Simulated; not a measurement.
# B8Mo2PrCSm, r2SCAN: a self-consistent calculation at fixed positions

Program: an electronic-structure code (development build), plane waves with its own PAW datasets. The cell is a stack of two films. It was generated, and needn't be a real material.

## Input

Lengths are in Å, energies in eV and positions fractional. Keys for the starting density, mixing and convergence are left out.

```yaml
crystal:
  lattice:
    - [4.374656, -0.016128, -0.152921]
    - [0.014166, -3.954505, 0.064743]
    - [-0.30473, -0.146886, 9.566206]
  atoms:
    - { symbol: B, position: [0.448403, 0.682581, 0.340496] }
    - { symbol: B, position: [0.861564, 0.667479, 0.347581] }
    - { symbol: Mo, position: [0.154261, 0.690596, 0.113963] }
    - { symbol: Mo, position: [0.146295, 0.180214, 0.342008] }
    - { symbol: Pr, position: [0.627778, 0.164195, 0.124161] }
    - { symbol: C, position: [0.141241, 0.178067, 0.119611] }
    - { symbol: Sm, position: [0.06544, 0.687158, 0.785437] }
    - { symbol: B, position: [0.594687, 0.473161, 0.585253] }
    - { symbol: B, position: [0.553944, 0.910793, 0.574725] }
    - { symbol: B, position: [0.845288, 0.159824, 0.578981] }
    - { symbol: B, position: [0.246934, 0.137258, 0.582987] }
    - { symbol: B, position: [0.559882, 0.188683, 0.705232] }
    - { symbol: B, position: [0.559971, 0.193145, 0.87256] }
kpoints:
  mp_grid: { grid: [4, 5, 2], shift: [0.5, 0.5, 0.0] }
magnetization:
  spin_polarized: false
scf:
  occupations: { method: fermi_dirac }
  lower_state_search: standard
hamiltonian:
  pseudopotentials: { kind: paw }
  xc: r2scan
basis:
  ecutwfc: 500
```

## Result

- Free energy: -26632.8860 eV per cell, -2048.6835 eV per atom (its zero depends on the PAW datasets)
- Energy extrapolated to zero smearing: -26632.6811 eV per cell
- Valence electrons: 85
- k-points at the start of the run: 20
- Spin: not polarised

Electrons near each atom are the smooth valence density's integral over a sphere (radii in Å: B 1.15, Mo 1.40, Pr 1.40, C 1.06, Sm 1.40). The spheres may overlap, only waves up to 11 Å⁻¹ are summed, and the values aren't ionic charges.

| Atom | Electrons |
|---|---|
| B 1 | 2.69 |
| B 2 | 2.65 |
| Mo 3 | 13.18 |
| Mo 4 | 12.85 |
| Pr 5 | 10.96 |
| C 6 | 4.31 |
| Sm 7 | 13.63 |
| B 8 | 3.31 |
| B 9 | 3.58 |
| B 10 | 3.47 |
| B 11 | 3.33 |
| B 12 | 3.79 |
| B 13 | 2.79 |

Long-wave Fourier components of the smooth valence density, as its integral over the cell times exp(-iG·r), in electrons:

| h k l | d, Å | Re | Im |
|---|---|---|---|
| 0 0 1 | 9.546 | 5.54 | -10.6 |
| 0 0 2 | 4.773 | -12.3 | -10.4 |
| 1 0 0 | 4.367 | 11.7 | -13.7 |
| 1 0 -1 | 4.076 | 8.62 | -1.93 |
| 0 1 0 | 3.953 | 3.54 | -1.86 |
| 1 0 1 | 3.875 | -4.25 | -2.07 |
| 0 1 1 | 3.694 | -12.7 | 1.18 |
| 0 1 -1 | 3.611 | 7.42 | 11.2 |
| 1 0 -2 | 3.335 | -12.0 | -1.82 |
| 0 0 3 | 3.182 | -5.26 | -16.0 |
| 1 0 2 | 3.120 | -5.09 | 11.2 |
| 0 1 2 | 3.094 | 2.37 | -6.26 |
| 0 1 -2 | 2.998 | 2.32 | -2.51 |
| 1 1 0 | 2.944 | 1.19 | 11.3 |

This state isn't known to be the ground state.
